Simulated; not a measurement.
# Na3SO4Zr, PBE: a self-consistent calculation at fixed positions

Program: an electronic-structure code (development build), plane waves with its own PAW datasets. The cell is a known structure type with other elements put in, then strained and with its atoms displaced. It was generated, and needn't be a real material.

## Input

Lengths are in Å, energies in eV and positions fractional. Keys for the starting density, mixing and convergence are left out.

```yaml
crystal:
  lattice:
    - [4.957795, -0.033064, -0.069163]
    - [-0.188779, 4.894686, 0.017692]
    - [-0.223752, -0.142152, 4.917086]
  atoms:
    - { symbol: Na, position: [0.49333, 0.502999, 0.012894] }
    - { symbol: Na, position: [0.008119, 0.505309, 0.517844] }
    - { symbol: Na, position: [0.492424, 0.993543, 0.507212] }
    - { symbol: S, position: [0.504175, 0.491658, 0.492816] }
    - { symbol: O, position: [0.321307, 0.31386, 0.316441] }
    - { symbol: O, position: [0.664486, 0.672292, 0.308164] }
    - { symbol: O, position: [0.338371, 0.672316, 0.672415] }
    - { symbol: O, position: [0.663791, 0.323834, 0.681531] }
    - { symbol: Zr, position: [0.00972, 0.007515, 0.98414] }
kpoints:
  mp_grid: { grid: [4, 4, 4], shift: [0.5, 0.0, 0.5] }
magnetization:
  spin_polarized: false
scf:
  occupations: { method: gaussian, width: 0.1004 }
  lower_state_search: "off"
hamiltonian:
  pseudopotentials: { kind: paw }
  xc: pbe
basis:
  ecutwfc: 420
```

## Result

- Free energy: -11805.2231 eV per cell, -1311.6915 eV per atom (its zero depends on the PAW datasets)
- Energy extrapolated to zero smearing: -11805.2086 eV per cell
- Valence electrons: 69
- k-points at the start of the run: 32
- Spin: not polarised

Electrons near each atom are the smooth valence density's integral over a sphere (radii in Å: Na 1.40, S 1.32, O 0.95, Zr 1.40). The spheres may overlap, only waves up to 11 Å⁻¹ are summed, and the values aren't ionic charges.

| Atom | Electrons |
|---|---|
| Na 1 | 9.68 |
| Na 2 | 9.20 |
| Na 3 | 9.44 |
| S 4 | 10.13 |
| O 5 | 6.05 |
| O 6 | 5.98 |
| O 7 | 5.98 |
| O 8 | 6.02 |
| Zr 9 | 9.88 |

Long-wave Fourier components of the smooth valence density, as its integral over the cell times exp(-iG·r), in electrons:

| h k l | d, Å | Re | Im |
|---|---|---|---|
| 1 0 0 | 4.944 | -13.7 | -1.74 |
| 0 0 1 | 4.914 | -11.8 | 1.00 |
| 0 1 0 | 4.892 | -12.6 | -0.13 |
| 1 0 -1 | 3.595 | 7.05 | -1.21 |
| 1 -1 0 | 3.562 | 7.47 | 0.31 |
| 0 1 -1 | 3.513 | 6.08 | -1.28 |
| 0 1 1 | 3.422 | 6.02 | 0.28 |
| 1 1 0 | 3.399 | 6.39 | -0.96 |
| 1 0 1 | 3.385 | 6.31 | 1.92 |
| 1 -1 -1 | 2.918 | 21.7 | 13.5 |
| 1 1 -1 | 2.877 | 21.4 | -11.8 |
| 1 -1 1 | 2.851 | 21.5 | -12.9 |
| 1 1 1 | 2.720 | 20.0 | 10.5 |
| 2 0 0 | 2.472 | 16.9 | -0.52 |

This state isn't known to be the ground state.
